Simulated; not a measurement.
# TbSb, PBE with spin-orbit coupling: a self-consistent calculation at fixed positions

Program: an electronic-structure code (development build), plane waves with its own PAW datasets. The cell is a known structure type with other elements put in, then strained and with its atoms displaced. It was generated, and needn't be a real material.

## Input

Lengths are in Å, energies in eV and positions fractional. Keys for the starting density, mixing and convergence are left out.

```yaml
crystal:
  lattice:
    - [0.01859, 3.063107, 3.080921]
    - [3.069138, 0.010021, 3.089491]
    - [3.091849, 3.094387, -0.01269]
  atoms:
    - { symbol: Tb, position: [0.002546, 0.992827, 0.018218], spin: 6, spin_axis: [0.81165, 0.56775, -0.13744] }
    - { symbol: Sb, position: [0.488648, 0.528914, 0.475472] }
kpoints:
  mp_grid: { grid: [5, 5, 5], shift: [0.5, 0.0, 0.0] }
magnetization:
  noncollinear: true
  spin_orbit: true
scf:
  occupations: { method: fermi_dirac }
hamiltonian:
  pseudopotentials: { kind: paw_fr }
  xc: pbe
basis:
  ecutwfc: 420
```

## Result

- Free energy: -16443.9026 eV per cell, -8221.9513 eV per atom (its zero depends on the PAW datasets)
- Energy extrapolated to zero smearing: -16443.8074 eV per cell
- Valence electrons: 34
- k-points at the start of the run: 125
- Spin: spinor wavefunctions
- Total spin moment of the cell: about (3.3, 3.5, -3.3) μB

Electrons near each atom are the smooth valence density's integral over a sphere (radii in Å: Tb 1.40, Sb 1.40). The spheres may overlap, only waves up to 11 Å⁻¹ are summed, and the values aren't ionic charges. The spin moments are the program's own, under a smooth weight round each atom that overlaps its neighbours', so an atom can show some of a neighbour's spin and they needn't add up to the total.

| Atom | Electrons | Spin moment (x, y, z), μB |
|---|---|---|
| Tb 1 | 16.74 | 3.13, 3.38, -3.13 |
| Sb 2 | 13.34 | -0.01, -0.01, 0.01 |

Long-wave Fourier components of the smooth valence density, as its integral over the cell times exp(-iG·r), in electrons:

| h k l | d, Å | Re | Im |
|---|---|---|---|
| 0 0 1 | 3.581 | 2.80 | -3.07 |
| 1 1 1 | 3.561 | 2.72 | -1.56 |
| 0 1 0 | 3.546 | 2.90 | 2.43 |
| 1 0 0 | 3.533 | 2.78 | -0.93 |
| 1 1 0 | 3.091 | 20.8 | -0.67 |
| 1 0 1 | 3.074 | 20.4 | 0.53 |
| 0 1 1 | 3.071 | 20.7 | -1.06 |
| 0 1 -1 | 2.187 | 14.5 | -0.77 |
| 1 1 2 | 2.187 | 14.7 | -0.43 |
| 1 0 -1 | 2.180 | 14.9 | 0.31 |
| 1 2 1 | 2.177 | 14.9 | -1.23 |
| 2 1 1 | 2.172 | 14.8 | -0.12 |
| 1 -1 0 | 2.158 | 14.5 | 1.08 |
| 1 1 -1 | 1.869 | 1.77 | 2.40 |

This state isn't known to be the ground state. An open f shell has many self-consistent states, and a run often ends in a higher one.
